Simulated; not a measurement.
# Ru5TmB2F6, revPBE +U: a self-consistent calculation at fixed positions

Program: an electronic-structure code (development build), plane waves with its own PAW datasets. The cell is a stack of two films. It was generated, and needn't be a real material.

## Input

Lengths are in Å, energies in eV and positions fractional. Keys for the starting density, mixing and convergence are left out.

```yaml
crystal:
  lattice:
    - [5.454383, 0.012805, -0.048405]
    - [2.71548, -4.849323, -0.06661]
    - [-0.068704, 0.065835, 7.406106]
  atoms:
    - { symbol: Ru, position: [0.496769, 0.769601, 0.320115] }
    - { symbol: Ru, position: [0.97464, 0.795099, 0.316525] }
    - { symbol: Ru, position: [0.486931, 0.259382, 0.318877] }
    - { symbol: Tm, position: [0.997771, 0.261845, 0.099262] }
    - { symbol: B, position: [0.330838, 0.595162, 0.111285] }
    - { symbol: B, position: [0.652669, 0.941922, 0.109973] }
    - { symbol: Ru, position: [0.96237, 0.696661, 0.956218] }
    - { symbol: Ru, position: [0.639447, 0.327456, 0.68564] }
    - { symbol: F, position: [0.399822, 0.465708, 0.900999] }
    - { symbol: F, position: [0.335473, 0.64283, 0.563678] }
    - { symbol: F, position: [0.861519, 0.546427, 0.736571] }
    - { symbol: F, position: [0.884325, 0.185489, 0.472727] }
    - { symbol: F, position: [0.968821, 0.005464, 0.821476] }
    - { symbol: F, position: [0.428329, 0.118587, 0.63465] }
kpoints:
  mp_grid: { grid: [4, 4, 3], shift: [0.0, 0.5, 0.0] }
magnetization:
  spin_polarized: false
scf:
  occupations: { method: fermi_dirac }
hamiltonian:
  pseudopotentials: { kind: paw }
  xc: revpbe
  hubbard:
    projectors: all-electron-ortho-atomic
    sites:
      - { species: Ru, l: d, u_eff: 0.75 }
      - { species: Tm, l: f, u_eff: 6.07 }
basis:
  ecutwfc: 420
```

## Result

- Free energy: -47497.4886 eV per cell, -3392.6778 eV per atom (its zero depends on the PAW datasets)
- Energy extrapolated to zero smearing: -47497.2215 eV per cell
- Valence electrons: 151
- k-points at the start of the run: 24
- Spin: not polarised

Electrons near each atom are the smooth valence density's integral over a sphere (radii in Å: Ru 1.40, Tm 1.40, B 1.15, F 0.96). The spheres may overlap, only waves up to 11 Å⁻¹ are summed, and the values aren't ionic charges.

| Atom | Electrons |
|---|---|
| Ru 1 | 15.09 |
| Ru 2 | 15.15 |
| Ru 3 | 15.15 |
| Tm 4 | 20.85 |
| B 5 | 2.94 |
| B 6 | 3.08 |
| Ru 7 | 15.68 |
| Ru 8 | 15.45 |
| F 9 | 6.80 |
| F 10 | 6.71 |
| F 11 | 6.71 |
| F 12 | 6.71 |
| F 13 | 6.74 |
| F 14 | 6.65 |

Eigenvalues of the Hubbard occupation matrices (for one spin):

- Ru 1 4d: 0.62 0.68 0.70 0.77 0.81
- Ru 2 4d: 0.58 0.65 0.71 0.80 0.84
- Ru 3 4d: 0.65 0.68 0.71 0.74 0.81
- Tm 4 4f: 0.31 1.00 1.00 1.00 1.00 1.00 1.00
- Ru 7 4d: 0.44 0.64 0.77 0.83 0.84
- Ru 8 4d: 0.28 0.28 0.88 0.90 0.93

Long-wave Fourier components of the smooth valence density, as its integral over the cell times exp(-iG·r), in electrons:

| h k l | d, Å | Re | Im |
|---|---|---|---|
| 0 0 1 | 7.404 | 1.85 | -15.1 |
| 0 1 0 | 4.855 | -9.58 | -8.86 |
| 1 0 0 | 4.765 | 9.16 | 12.1 |
| 1 1 0 | 4.745 | 15.2 | 11.5 |
| 0 1 -1 | 4.093 | -14.8 | 11.2 |
| 1 1 -1 | 4.040 | -6.75 | -13.2 |
| 0 1 1 | 4.028 | -0.64 | -11.7 |
| 1 0 -1 | 4.020 | 40.0 | 1.00 |
| 1 0 1 | 3.994 | 25.4 | -2.98 |
| 1 1 1 | 3.951 | -17.6 | 4.93 |
| 0 0 2 | 3.702 | -13.2 | 3.85 |
| 0 1 -2 | 2.969 | 25.6 | -4.65 |
| 1 1 -2 | 2.954 | 25.0 | -6.48 |
| 1 0 -2 | 2.934 | 17.5 | -4.13 |

This state isn't known to be the ground state.
